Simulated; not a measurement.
# Tl4B2S6, a composed functional: a self-consistent calculation at fixed positions

Program: an electronic-structure code (development build), plane waves with its own PAW datasets. The cell is a known structure type with other elements put in, at an estimated volume. It was generated, and needn't be a real material.

## Input

Lengths are in Å, energies in eV and positions fractional. Keys for the starting density, mixing and convergence are left out.

```yaml
crystal:
  lattice:
    - [7.685621, 0.0, 0.0]
    - [0.0, 3.655571, 0.0]
    - [-1.298077, 0.0, 9.891867]
  atoms:
    - { symbol: Tl, position: [0.06374, 0.25, 0.66029] }
    - { symbol: Tl, position: [0.93626, 0.75, 0.33971] }
    - { symbol: Tl, position: [0.75009, 0.25, 0.00227] }
    - { symbol: Tl, position: [0.24991, 0.75, 0.99773] }
    - { symbol: B, position: [0.41111, 0.25, 0.33548] }
    - { symbol: B, position: [0.58889, 0.75, 0.66452] }
    - { symbol: S, position: [0.1362, 0.25, 0.1927] }
    - { symbol: S, position: [0.8638, 0.75, 0.8073] }
    - { symbol: S, position: [0.4565, 0.25, 0.7868] }
    - { symbol: S, position: [0.5435, 0.75, 0.2132] }
    - { symbol: S, position: [0.6888, 0.25, 0.51506] }
    - { symbol: S, position: [0.3112, 0.75, 0.48494] }
kpoints:
  mp_grid: { grid: [3, 5, 2], shift: [0.5, 0.5, 0.5] }
magnetization:
  spin_polarized: false
scf:
  occupations: { method: fermi_dirac }
  lower_state_search: "off"
hamiltonian:
  pseudopotentials: { kind: paw }
  xc: { exchange: r2scan, correlation: pbe }
basis:
  ecutwfc: 500
```

## Result

- Free energy: -51570.7464 eV per cell, -4297.5622 eV per atom (its zero depends on the PAW datasets)
- Energy extrapolated to zero smearing: -51570.6529 eV per cell
- Valence electrons: 94
- k-points at the start of the run: 9
- Spin: not polarised

Electrons near each atom are the smooth valence density's integral over a sphere (radii in Å: Tl 1.40, B 1.15, S 1.32). The spheres may overlap, only waves up to 11 Å⁻¹ are summed, and the values aren't ionic charges.

| Atom | Electrons |
|---|---|
| Tl 1 | 11.15 |
| Tl 2 | 11.15 |
| Tl 3 | 11.16 |
| Tl 4 | 11.16 |
| B 5 | 1.94 |
| B 6 | 1.94 |
| S 7 | 5.21 |
| S 8 | 5.21 |
| S 9 | 5.09 |
| S 10 | 5.09 |
| S 11 | 5.05 |
| S 12 | 5.05 |

Long-wave Fourier components of the smooth valence density, as its integral over the cell times exp(-iG·r), in electrons:

| h k l | d, Å | Re | Im |
|---|---|---|---|
| 0 0 1 | 9.892 | 3.84 | 0.00 |
| 1 0 0 | 7.620 | 9.66 | 0.00 |
| 1 0 -1 | 6.457 | -4.89 | 0.00 |
| 1 0 1 | 5.689 | -4.64 | 0.00 |
| 0 0 2 | 4.946 | 3.41 | 0.00 |
| 1 0 -2 | 4.420 | 0.15 | 0.00 |
| 1 0 2 | 3.922 | -11.2 | 0.00 |
| 2 0 0 | 3.810 | -3.92 | 0.00 |
| 2 0 -1 | 3.722 | -20.4 | 0.00 |
| 0 1 1 | 3.429 | 11.5 | 0.00 |
| 0 1 -1 | 3.429 | -11.5 | 0.00 |
| 2 0 1 | 3.410 | -13.8 | 0.00 |
| 0 0 3 | 3.297 | 17.8 | 0.00 |
| 1 1 0 | 3.296 | 7.30 | 0.00 |

This state isn't known to be the ground state.
